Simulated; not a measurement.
# Co2N4C2, r2SCAN +U with spin-orbit coupling: a self-consistent calculation at fixed positions

Program: an electronic-structure code (development build), plane waves with its own PAW datasets. The cell is strained, with displaced atoms. It was generated, and needn't be a real material.

## Input

Lengths are in Å, energies in eV and positions fractional. Keys for the starting density, mixing and convergence are left out.

```yaml
crystal:
  lattice:
    - [1.622086, 2.795249, 0.017043]
    - [-1.673211, 2.824766, -0.056846]
    - [0.215949, -0.067162, 9.639087]
  atoms:
    - { symbol: Co, position: [0.003959, 0.985562, 0.504668], spin: 3, spin_axis: [0.0224, -0.00697, 0.99972] }
    - { symbol: Co, position: [0.987203, 0.028202, 0.997004], spin: -3, spin_axis: [0.0224, -0.00697, 0.99972] }
    - { symbol: "N", position: [0.656762, 0.654322, 0.379992] }
    - { symbol: "N", position: [0.33605, 0.325991, 0.878349] }
    - { symbol: "N", position: [0.663404, 0.665043, 0.12054] }
    - { symbol: "N", position: [0.326413, 0.340109, 0.617675] }
    - { symbol: C, position: [0.662213, 0.674345, 0.255134] }
    - { symbol: C, position: [0.310869, 0.368771, 0.755642] }
kpoints:
  mp_grid: { grid: [6, 6, 2], shift: [0.0, 0.0, 0.5] }
magnetization:
  noncollinear: true
  spin_orbit: true
scf:
  occupations: { method: fermi_dirac }
hamiltonian:
  pseudopotentials: { kind: paw_fr }
  xc: r2scan
  hubbard:
    projectors: all-electron-ortho-atomic
    sites: [{ species: Co, l: d, u_eff: 2.62 }]
basis:
  ecutwfc: 500
```

## Result

- Free energy: -12300.2746 eV per cell, -1537.5343 eV per atom (its zero depends on the PAW datasets)
- Energy extrapolated to zero smearing: -12300.2746 eV per cell
- Valence electrons: 62
- k-points at the start of the run: 72
- Spin: spinor wavefunctions
- Total spin moment of the cell: about (0.0, 0.0, 0.0) μB

Electrons near each atom are the smooth valence density's integral over a sphere (radii in Å: Co 1.39, N 1.02, C 1.06). The spheres may overlap, only waves up to 11 Å⁻¹ are summed, and the values aren't ionic charges. The spin moments are the program's own, under a smooth weight round each atom that overlaps its neighbours', so an atom can show some of a neighbour's spin and they needn't add up to the total.

| Atom | Electrons | Spin moment (x, y, z), μB |
|---|---|---|
| Co 1 | 16.15 | 0.06, -0.02, 2.56 |
| Co 2 | 16.11 | -0.06, 0.02, -2.56 |
| N 3 | 5.42 | 0.00, 0.00, 0.11 |
| N 4 | 5.46 | 0.00, 0.00, -0.12 |
| N 5 | 5.24 | 0.00, 0.00, -0.13 |
| N 6 | 5.21 | 0.00, 0.00, 0.14 |
| C 7 | 5.04 | 0.00, 0.00, -0.01 |
| C 8 | 5.01 | 0.00, 0.00, 0.01 |

Eigenvalues of the Hubbard occupation matrices (spin and orbital together):

- Co 1 3d: 0.03 0.13 0.14 0.99 0.99 0.99 0.99 1.00 1.00 1.00
- Co 2 3d: 0.04 0.12 0.14 0.99 0.99 0.99 0.99 1.00 1.00 1.00

Long-wave Fourier components of the smooth valence density, as the integral over the cell of the density times exp(-iG·r), in electrons:

| h k l | d, Å | Re | Im |
|---|---|---|---|
| 0 0 1 | 9.631 | -0.09 | 0.74 |
| 0 0 2 | 4.816 | 24.5 | 0.02 |
| 0 0 3 | 3.210 | -0.23 | 1.89 |
| 0 1 0 | 2.863 | 14.9 | -0.89 |
| 1 0 0 | 2.819 | 15.6 | 0.34 |
| 1 1 0 | 2.809 | 16.0 | -0.58 |
| 0 1 -1 | 2.779 | -10.5 | -3.67 |
| 1 0 1 | 2.729 | 10.8 | 2.33 |
| 0 1 1 | 2.711 | 10.6 | -2.93 |
| 1 1 -1 | 2.707 | 10.5 | -2.09 |
| 1 1 1 | 2.687 | -11.1 | -1.38 |
| 1 0 -1 | 2.683 | -10.6 | 0.21 |
| 0 1 -2 | 2.512 | 23.4 | -0.90 |
| 1 0 2 | 2.467 | 23.3 | 0.07 |

This state isn't known to be the ground state.
